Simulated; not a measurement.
# Bi2PbTeS2, a composed functional: a self-consistent calculation at fixed positions

Program: an electronic-structure code (development build), plane waves with its own PAW datasets. The cell is a crystal's, with a point defect. It was generated, and needn't be a real material.

## Input

Lengths are in Å, energies in eV and positions fractional. Keys for the starting density, mixing and convergence are left out.

```yaml
crystal:
  lattice:
    - [2.162564, 3.766318, 0.000239]
    - [-2.053611, 3.703414, -0.093974]
    - [0.260898, -2.660636, 13.553445]
  atoms:
    - { symbol: Bi, position: [0.519231, 0.599375, 0.748582] }
    - { symbol: Bi, position: [0.405486, 0.422999, 0.256431] }
    - { symbol: Pb, position: [0.054625, 0.032042, 0.998643] }
    - { symbol: Te, position: [0.111678, 0.163292, 0.387294] }
    - { symbol: S, position: [0.250092, 0.314685, 0.868877] }
    - { symbol: S, position: [0.697226, 0.699036, 0.1219] }
kpoints:
  mp_grid: { grid: [5, 5, 2], shift: [0.5, 0.5, 0.0] }
magnetization:
  spin_polarized: false
scf:
  occupations: { method: fermi_dirac }
  lower_state_search: "off"
hamiltonian:
  pseudopotentials: { kind: paw }
  xc:
    exchange: { pbe: { weight: 1.0, kappa: 1.153, mu: 0.198 } }
    correlation: pbe
basis:
  ecutwfc: 420
```

## Result

- Free energy: -45376.2339 eV per cell, -7562.7056 eV per atom (its zero depends on the PAW datasets)
- Energy extrapolated to zero smearing: -45376.2085 eV per cell
- Valence electrons: 72
- k-points at the start of the run: 26
- Spin: not polarised

Electrons near each atom are the smooth valence density's integral over a sphere (radii in Å: Bi 1.40, Pb 1.40, Te 1.40, S 1.32). The spheres may overlap, only waves up to 11 Å⁻¹ are summed, and the values aren't ionic charges.

| Atom | Electrons |
|---|---|
| Bi 1 | 12.59 |
| Bi 2 | 12.66 |
| Pb 3 | 11.88 |
| Te 4 | 14.06 |
| S 5 | 5.19 |
| S 6 | 5.23 |

Long-wave Fourier components of the smooth valence density, as its integral over the cell times exp(-iG·r), in electrons:

| h k l | d, Å | Re | Im |
|---|---|---|---|
| 0 0 1 | 13.509 | 9.04 | -9.71 |
| 0 0 2 | 6.754 | -11.7 | 15.0 |
| 0 0 3 | 4.503 | 12.1 | -10.8 |
| 1 1 -1 | 3.726 | -0.70 | -0.48 |
| 1 0 0 | 3.710 | -1.53 | -14.4 |
| 1 1 0 | 3.654 | 11.3 | -14.2 |
| 1 0 -1 | 3.639 | 7.69 | 8.65 |
| 0 1 -1 | 3.597 | 14.2 | 8.71 |
| 0 1 0 | 3.591 | -3.95 | -9.68 |
| 1 1 -2 | 3.533 | -10.2 | -6.42 |
| 1 0 1 | 3.520 | -4.55 | -3.32 |
| 0 0 4 | 3.377 | 9.68 | 1.54 |
| 0 1 -2 | 3.371 | 8.80 | -8.39 |
| 1 1 1 | 3.357 | 9.14 | 5.65 |

This state isn't known to be the ground state.
